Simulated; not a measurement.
# Bi4La2Au2, a composed functional: a self-consistent calculation at fixed positions

Program: an electronic-structure code (development build), plane waves with its own PAW datasets. The cell is strained, with displaced atoms. It was generated, and needn't be a real material.

## Input

Lengths are in Å, energies in eV and positions fractional. Keys for the starting density, mixing and convergence are left out.

```yaml
crystal:
  lattice:
    - [4.637559, -0.018881, -0.021315]
    - [-0.018881, 4.593435, 0.056891]
    - [-0.04581, 0.122274, 9.612296]
  atoms:
    - { symbol: Bi, position: [0.259826, 0.249811, 0.831621] }
    - { symbol: Bi, position: [0.769027, 0.761842, 0.176867] }
    - { symbol: La, position: [0.752206, 0.756406, 0.763041] }
    - { symbol: La, position: [0.240936, 0.255992, 0.232471] }
    - { symbol: Bi, position: [0.743277, 0.249679, 0.481443] }
    - { symbol: Bi, position: [0.25242, 0.750365, 0.502678] }
    - { symbol: Au, position: [0.728378, 0.24993, 0.015029] }
    - { symbol: Au, position: [0.223259, 0.773386, 0.994331] }
kpoints:
  mp_grid: { grid: [4, 4, 2], shift: [0.5, 0.5, 0.0] }
magnetization:
  spin_polarized: false
scf:
  occupations: { method: fermi_dirac }
  lower_state_search: "off"
hamiltonian:
  pseudopotentials: { kind: paw }
  xc: { exchange: { pbe: 0.64, b88: 0.36 }, correlation: lyp }
basis:
  ecutwfc: 420
```

## Result

- Free energy: -88395.9514 eV per cell, -11049.4939 eV per atom (its zero depends on the PAW datasets)
- Energy extrapolated to zero smearing: -88395.9090 eV per cell
- Valence electrons: 120
- k-points at the start of the run: 16
- Spin: not polarised

Electrons near each atom are the smooth valence density's integral over a sphere (radii in Å: Bi 1.40, La 1.40, Au 1.40). The spheres may overlap, only waves up to 11 Å⁻¹ are summed, and the values aren't ionic charges.

| Atom | Electrons |
|---|---|
| Bi 1 | 13.08 |
| Bi 2 | 13.08 |
| La 3 | 8.27 |
| La 4 | 8.33 |
| Bi 5 | 12.95 |
| Bi 6 | 12.95 |
| Au 7 | 18.05 |
| Au 8 | 18.06 |

Long-wave Fourier components of the smooth valence density, as its integral over the cell times exp(-iG·r), in electrons:

| h k l | d, Å | Re | Im |
|---|---|---|---|
| 0 0 1 | 9.610 | 23.1 | -2.77 |
| 0 0 2 | 4.805 | 26.6 | 0.71 |
| 1 0 0 | 4.637 | 0.98 | -0.02 |
| 0 1 0 | 4.592 | 3.14 | -0.23 |
| 1 0 -1 | 4.192 | -8.01 | 1.04 |
| 0 1 1 | 4.184 | 5.28 | -0.99 |
| 1 0 1 | 4.162 | 10.7 | -2.23 |
| 0 1 -1 | 4.104 | -0.47 | -0.71 |
| 0 1 2 | 3.362 | 13.3 | -0.82 |
| 1 0 -2 | 3.352 | -14.4 | -0.22 |
| 1 0 2 | 3.321 | 12.8 | -2.07 |
| 0 1 -2 | 3.279 | -10.0 | -0.18 |
| 1 -1 0 | 3.276 | -15.4 | -6.25 |
| 1 1 0 | 3.250 | 16.2 | 4.54 |

This state isn't known to be the ground state.
